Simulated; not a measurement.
# KAs4O6BrF, r2SCAN: a self-consistent calculation at fixed positions

Program: an electronic-structure code (development build), plane waves with its own PAW datasets. The cell is a crystal's, with a point defect. It was generated, and needn't be a real material.

## Input

Lengths are in Å, energies in eV and positions fractional. Keys for the starting density, mixing and convergence are left out.

```yaml
crystal:
  lattice:
    - [5.177341, -0.016074, 0.020397]
    - [-2.60259, 4.51301, -0.02905]
    - [0.034745, -0.037081, 8.872783]
  atoms:
    - { symbol: K, position: [0.998439, 0.999912, 0.500951] }
    - { symbol: As, position: [0.335004, 0.672698, 0.209318] }
    - { symbol: As, position: [0.668019, 0.339832, 0.212715] }
    - { symbol: As, position: [0.336081, 0.670965, 0.791763] }
    - { symbol: As, position: [0.668222, 0.332115, 0.79175] }
    - { symbol: O, position: [0.50568, 0.002368, 0.318338] }
    - { symbol: O, position: [0.507697, 0.508095, 0.320107] }
    - { symbol: O, position: [0.999595, 0.505836, 0.31482] }
    - { symbol: O, position: [0.00675, 0.503587, 0.679324] }
    - { symbol: O, position: [0.508682, 0.508443, 0.687851] }
    - { symbol: O, position: [0.500377, 0.999875, 0.682805] }
    - { symbol: Br, position: [0.996206, 0.99835, 0.99649] }
    - { symbol: F, position: [0.961643, 0.378145, 0.023541] }
kpoints:
  mp_grid: { grid: [4, 4, 2], shift: [0.0, 0.5, 0.0] }
magnetization:
  spin_polarized: false
scf:
  occupations: { method: fermi_dirac, width: 0.0328 }
  lower_state_search: "off"
hamiltonian:
  pseudopotentials: { kind: paw }
  xc: r2scan
basis:
  ecutwfc: 500
```

## Result

- Free energy: -28012.1746 eV per cell, -2154.7827 eV per atom (its zero depends on the PAW datasets)
- Energy extrapolated to zero smearing: -28012.1612 eV per cell
- Valence electrons: 119
- k-points at the start of the run: 16
- Spin: not polarised

Electrons near each atom are the smooth valence density's integral over a sphere (radii in Å: K 1.40, As 1.40, O 0.95, Br 1.40, F 0.96). The spheres may overlap, only waves up to 11 Å⁻¹ are summed, and the values aren't ionic charges.

| Atom | Electrons |
|---|---|
| K 1 | 7.79 |
| As 2 | 15.25 |
| As 3 | 15.48 |
| As 4 | 15.33 |
| As 5 | 15.20 |
| O 6 | 5.85 |
| O 7 | 5.85 |
| O 8 | 5.89 |
| O 9 | 5.82 |
| O 10 | 5.87 |
| O 11 | 5.86 |
| Br 12 | 6.03 |
| F 13 | 6.72 |

Long-wave Fourier components of the smooth valence density, as its integral over the cell times exp(-iG·r), in electrons:

| h k l | d, Å | Re | Im |
|---|---|---|---|
| 0 0 1 | 8.872 | 4.67 | -0.90 |
| 0 1 0 | 4.505 | -27.6 | -2.85 |
| 1 -1 0 | 4.501 | -29.0 | 2.93 |
| 1 0 0 | 4.477 | -17.6 | 2.47 |
| 0 0 2 | 4.436 | -45.2 | -0.82 |
| 1 -1 1 | 4.032 | -9.01 | 3.86 |
| 0 1 -1 | 4.030 | -7.66 | -5.24 |
| 0 1 1 | 4.003 | -8.37 | -2.88 |
| 1 0 1 | 4.001 | 2.53 | 0.22 |
| 1 -1 -1 | 3.996 | -8.67 | 2.29 |
| 1 0 -1 | 3.993 | 1.43 | 1.99 |
| 1 -1 2 | 3.177 | 28.7 | 4.67 |
| 0 1 -2 | 3.174 | 28.9 | -5.39 |
| 1 0 2 | 3.155 | 37.2 | -1.70 |

This state isn't known to be the ground state.
